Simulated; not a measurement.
# P6Zn6Sc2, a composed functional: a self-consistent calculation at fixed positions

Program: an electronic-structure code (development build), plane waves with its own PAW datasets. The cell is a known structure type with other elements put in, at an estimated volume, with no exact symmetry. It was generated, and needn't be a real material.

## Input

Lengths are in Å, energies in eV and positions fractional. Keys for the starting density, mixing and convergence are left out.

```yaml
crystal:
  lattice:
    - [2.00008991, 3.46331046, 0.00738665]
    - [-1.99698594, 3.4615182, 0.0025408]
    - [0.02393006, 0.02830544, 19.75791121]
  atoms:
    - { symbol: P, position: [0.33863, 0.337853, 0.584126] }
    - { symbol: P, position: [0.639721, 0.623437, 0.087222] }
    - { symbol: P, position: [0.349298, 0.29369, 0.914659] }
    - { symbol: P, position: [0.660276, 0.668949, 0.417761] }
    - { symbol: Zn, position: [0.327678, 0.352313, 0.13602] }
    - { symbol: Zn, position: [0.626084, 0.688615, 0.625204] }
    - { symbol: Zn, position: [0.316796, 0.340584, 0.359322] }
    - { symbol: Zn, position: [0.720583, 0.594661, 0.868381] }
    - { symbol: Zn, position: [0.346743, 0.336345, 0.749779] }
    - { symbol: Zn, position: [0.659205, 0.663306, 0.255347] }
    - { symbol: P, position: [0.359081, 0.294491, 0.250035] }
    - { symbol: P, position: [0.638606, 0.695898, 0.750269] }
    - { symbol: Sc, position: [0.909176, 0.00625, 0.988525] }
    - { symbol: Sc, position: [0.00578, 0.964202, 0.499137] }
kpoints:
  mp_grid: { grid: [5, 5, 1], shift: [0.0, 0.5, 0.0] }
magnetization:
  spin_polarized: false
scf:
  occupations: { method: fermi_dirac }
  lower_state_search: "off"
hamiltonian:
  pseudopotentials: { kind: paw }
  xc: { exchange: { b88: 0.73, pbe: 0.27 }, correlation: pbe }
basis:
  ecutwfc: 420
```

## Result

- Free energy: -28787.4183 eV per cell, -2056.2442 eV per atom (its zero depends on the PAW datasets)
- Energy extrapolated to zero smearing: -28787.4041 eV per cell
- Valence electrons: 124
- k-points at the start of the run: 13
- Spin: not polarised

Electrons near each atom are the smooth valence density's integral over a sphere (radii in Å: P 1.39, Zn 1.40, Sc 1.40). The spheres may overlap, only waves up to 11 Å⁻¹ are summed, and the values aren't ionic charges.

| Atom | Electrons |
|---|---|
| P 1 | 4.59 |
| P 2 | 4.50 |
| P 3 | 4.66 |
| P 4 | 4.52 |
| Zn 5 | 11.39 |
| Zn 6 | 11.30 |
| Zn 7 | 11.35 |
| Zn 8 | 11.34 |
| Zn 9 | 11.47 |
| Zn 10 | 11.48 |
| P 11 | 4.99 |
| P 12 | 4.79 |
| Sc 13 | 9.42 |
| Sc 14 | 9.36 |

Long-wave Fourier components of the smooth valence density, as its integral over the cell times exp(-iG·r), in electrons:

| h k l | d, Å | Re | Im |
|---|---|---|---|
| 0 0 1 | 19.758 | -0.61 | -0.27 |
| 0 0 2 | 9.879 | -7.69 | 2.04 |
| 0 0 3 | 6.586 | 0.04 | 5.00 |
| 0 0 4 | 4.939 | -2.87 | -1.37 |
| 0 0 5 | 3.952 | -2.21 | 5.63 |
| 1 0 0 | 3.463 | -21.7 | 2.68 |
| 1 1 0 | 3.462 | -17.2 | 3.60 |
| 0 1 0 | 3.460 | -22.9 | -0.81 |
| 1 0 1 | 3.413 | -6.77 | 5.59 |
| 1 1 1 | 3.412 | 7.49 | 4.58 |
| 1 0 -1 | 3.409 | 10.0 | 4.64 |
| 0 1 -1 | 3.409 | 3.21 | -5.86 |
| 1 1 -1 | 3.409 | -6.55 | 1.07 |
| 0 1 1 | 3.408 | -8.61 | -4.32 |

This state isn't known to be the ground state.
